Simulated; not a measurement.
# LiRhF6, PBE: a self-consistent calculation at fixed positions

Program: an electronic-structure code (development build), plane waves with its own PAW datasets. The cell is strained, with displaced atoms. It was generated, and needn't be a real material.

## Input

Lengths are in Å, energies in eV and positions fractional. Keys for the starting density, mixing and convergence are left out.

```yaml
crystal:
  lattice:
    - [2.521165, 4.346996, 0.005274]
    - [-2.53463, 4.354771, 0.029407]
    - [-0.017239, -2.882563, 4.584909]
  atoms:
    - { symbol: Li, position: [0.490669, 0.503119, 0.493328] }
    - { symbol: Rh, position: [0.004121, 0.996021, 0.994619] }
    - { symbol: F, position: [0.222764, 0.900898, 0.765378] }
    - { symbol: F, position: [0.642394, 0.235948, 0.765763] }
    - { symbol: F, position: [0.889957, 0.640107, 0.767115] }
    - { symbol: F, position: [0.785365, 0.108414, 0.253614] }
    - { symbol: F, position: [0.35226, 0.760436, 0.227371] }
    - { symbol: F, position: [0.110867, 0.36907, 0.23422] }
kpoints:
  mp_grid: { grid: [4, 4, 4], shift: [0.0, 0.5, 0.0] }
magnetization:
  spin_polarized: false
scf:
  occupations: { method: fermi_dirac }
  lower_state_search: "off"
hamiltonian:
  pseudopotentials: { kind: paw }
  xc: pbe
basis:
  ecutwfc: 420
```

## Result

- Free energy: -11455.4768 eV per cell, -1431.9346 eV per atom (its zero depends on the PAW datasets)
- Energy extrapolated to zero smearing: -11455.3163 eV per cell
- Valence electrons: 62
- k-points at the start of the run: 32
- Spin: not polarised

Electrons near each atom are the smooth valence density's integral over a sphere (radii in Å: Li 1.40, Rh 1.40, F 0.96). The spheres may overlap, only waves up to 11 Å⁻¹ are summed, and the values aren't ionic charges.

| Atom | Electrons |
|---|---|
| Li 1 | 3.10 |
| Rh 2 | 17.65 |
| F 3 | 6.73 |
| F 4 | 6.70 |
| F 5 | 6.69 |
| F 6 | 6.67 |
| F 7 | 6.71 |
| F 8 | 6.67 |

Long-wave Fourier components of the smooth valence density, as the integral over the cell of the density times exp(-iG·r), in electrons:

| h k l | d, Å | Re | Im |
|---|---|---|---|
| 0 0 1 | 4.596 | 14.3 | 0.30 |
| 0 1 0 | 4.187 | 13.2 | 0.28 |
| 1 0 0 | 4.157 | 14.9 | -0.64 |
| 1 1 -1 | 4.140 | 12.7 | -0.42 |
| 1 0 -1 | 3.695 | 19.2 | -1.08 |
| 1 1 0 | 3.692 | 19.7 | 0.22 |
| 0 1 -1 | 3.675 | 17.8 | -0.07 |
| 0 1 1 | 2.724 | 7.19 | 1.75 |
| 1 0 1 | 2.700 | 6.73 | -0.90 |
| 1 1 -2 | 2.692 | 7.48 | -1.42 |
| 1 -1 0 | 2.528 | -2.12 | -0.38 |
| 1 2 -1 | 2.519 | -3.22 | 0.23 |
| 2 1 -1 | 2.513 | -3.35 | -0.08 |
| 1 1 1 | 2.338 | 5.15 | -0.76 |

This state isn't known to be the ground state.
